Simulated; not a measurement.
# In2FTe4, PBE: a self-consistent calculation at fixed positions

Program: an electronic-structure code (development build), plane waves with its own PAW datasets. The cell is a known structure type with other elements put in, at an estimated volume. It was generated, and needn't be a real material.

## Input

Lengths are in Å, energies in eV and positions fractional. Keys for the starting density, mixing and convergence are left out.

```yaml
crystal:
  lattice:
    - [0.0, 6.114876, 0.0]
    - [6.114876, 0.0, 0.0]
    - [3.057438, 3.057438, -6.112878]
  atoms:
    - { symbol: In, position: [0.5, 0.5, 0.0] }
    - { symbol: In, position: [0.75, 0.25, 0.5] }
    - { symbol: F, position: [0.0, 0.0, 0.0] }
    - { symbol: Te, position: [0.375, 0.375, 0.75] }
    - { symbol: Te, position: [0.625, 0.125, 0.25] }
    - { symbol: Te, position: [0.875, 0.875, 0.75] }
    - { symbol: Te, position: [0.125, 0.625, 0.25] }
kpoints:
  mp_grid: { grid: [4, 4, 3], shift: [0.5, 0.5, 0.5] }
magnetization:
  spin_polarized: false
scf:
  occupations: { method: fermi_dirac }
  lower_state_search: "off"
hamiltonian:
  pseudopotentials: { kind: paw }
  xc: pbe
basis:
  ecutwfc: 420
```

## Result

- Free energy: -39921.5569 eV per cell, -5703.0796 eV per atom (its zero depends on the PAW datasets)
- Energy extrapolated to zero smearing: -39921.4531 eV per cell
- Valence electrons: 97
- k-points at the start of the run: 24
- Spin: not polarised

Electrons near each atom are the smooth valence density's integral over a sphere (radii in Å: In 1.40, F 0.96, Te 1.40). The spheres may overlap, only waves up to 11 Å⁻¹ are summed, and the values aren't ionic charges.

| Atom | Electrons |
|---|---|
| In 1 | 11.69 |
| In 2 | 11.69 |
| F 3 | 6.57 |
| Te 4 | 14.10 |
| Te 5 | 14.10 |
| Te 6 | 14.10 |
| Te 7 | 14.10 |

Long-wave Fourier components of the smooth valence density, as its integral over the cell times exp(-iG·r), in electrons:

| h k l | d, Å | Re | Im |
|---|---|---|---|
| 0 0 1 | 6.113 | 6.60 | 0.00 |
| 0 1 0 | 5.469 | -4.15 | -10.6 |
| 0 1 1 | 5.469 | -4.15 | 10.6 |
| 1 0 0 | 5.469 | -4.15 | 10.6 |
| 1 0 1 | 5.469 | -4.15 | -10.6 |
| 1 1 1 | 4.324 | 6.15 | 0.00 |
| 1 -1 0 | 4.324 | 6.15 | 0.00 |
| 1 1 0 | 3.530 | 23.0 | 42.6 |
| 1 1 2 | 3.530 | 23.0 | -42.6 |
| 1 -1 1 | 3.530 | 23.0 | 42.6 |
| 1 -1 -1 | 3.530 | 23.0 | -42.6 |
| 0 1 2 | 3.391 | -2.50 | -8.21 |
| 0 1 -1 | 3.391 | -2.50 | 8.21 |
| 1 0 2 | 3.391 | -2.50 | 8.21 |

This state isn't known to be the ground state.
